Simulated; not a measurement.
# I2RbCl6, r2SCAN: a self-consistent calculation at fixed positions

Program: an electronic-structure code (development build), plane waves with its own PAW datasets. The cell is a slab in vacuum. It was generated, and needn't be a real material.

## Input

Lengths are in Å, energies in eV and positions fractional. Keys for the starting density, mixing and convergence are left out.

```yaml
crystal:
  lattice:
    - [7.642592, 0.0, 0.0]
    - [-3.789002, -6.650493, 0.0]
    - [0.0, 0.0, 20.15503357]
  atoms:
    - { symbol: I, position: [0.514374, 0.506603, 0.57815221] }
    - { symbol: I, position: [0.828011, 0.158959, 0.42173088] }
    - { symbol: Rb, position: [0.175149, 0.840269, 0.50390419] }
    - { symbol: Cl, position: [0.497002, 0.995595, 0.57621576] }
    - { symbol: Cl, position: [0.020477, 0.999178, 0.57826912] }
    - { symbol: Cl, position: [0.853422, 0.670482, 0.42279049] }
    - { symbol: Cl, position: [0.33134, 0.674591, 0.4302078] }
    - { symbol: Cl, position: [0.339724, 0.16842, 0.42556344] }
    - { symbol: Cl, position: [0.013983, 0.524569, 0.57441186] }
kpoints:
  mp_grid: { grid: [3, 3, 1], shift: [0.5, 0.5, 0.0] }
magnetization:
  spin_polarized: false
scf:
  occupations: { method: fermi_dirac }
  lower_state_search: "off"
hamiltonian:
  pseudopotentials: { kind: paw }
  xc: r2scan
efield:
  axis: 3
  dipole_correction: true
basis:
  ecutwfc: 500
```

## Result

- Free energy: -24829.7440 eV per cell, -2758.8604 eV per atom (its zero depends on the PAW datasets)
- Energy extrapolated to zero smearing: -24829.2655 eV per cell
- Valence electrons: 85
- k-points at the start of the run: 5
- Spin: not polarised

Electrons near each atom are the smooth valence density's integral over a sphere (radii in Å: I 1.40, Rb 1.40, Cl 1.28). The spheres may overlap, only waves up to 11 Å⁻¹ are summed, and the values aren't ionic charges.

| Atom | Electrons |
|---|---|
| I 1 | 14.72 |
| I 2 | 14.72 |
| Rb 3 | 7.75 |
| Cl 4 | 6.01 |
| Cl 5 | 6.01 |
| Cl 6 | 5.98 |
| Cl 7 | 6.00 |
| Cl 8 | 5.98 |
| Cl 9 | 6.02 |

Long-wave Fourier components of the smooth valence density, as its integral over the cell times exp(-iG·r), in electrons:

| h k l | d, Å | Re | Im |
|---|---|---|---|
| 0 0 1 | 20.155 | -75.2 | 0.49 |
| 0 0 2 | 10.078 | 49.1 | -0.76 |
| 0 0 3 | 6.718 | -15.9 | 0.70 |
| 0 1 0 | 6.651 | 0.64 | 0.97 |
| 1 0 0 | 6.641 | -0.97 | 0.81 |
| 1 -1 0 | 6.613 | -0.29 | -1.14 |
| 0 1 1 | 6.316 | -5.27 | -8.01 |
| 0 1 -1 | 6.316 | 3.48 | 4.81 |
| 1 0 1 | 6.307 | 4.56 | -6.12 |
| 1 0 -1 | 6.307 | -3.44 | 6.45 |
| 1 -1 1 | 6.283 | 5.01 | 8.08 |
| 1 -1 -1 | 6.283 | -3.45 | -4.84 |
| 0 1 2 | 5.551 | 9.04 | 14.2 |
| 0 1 -2 | 5.551 | -5.83 | -7.70 |

This state isn't known to be the ground state.
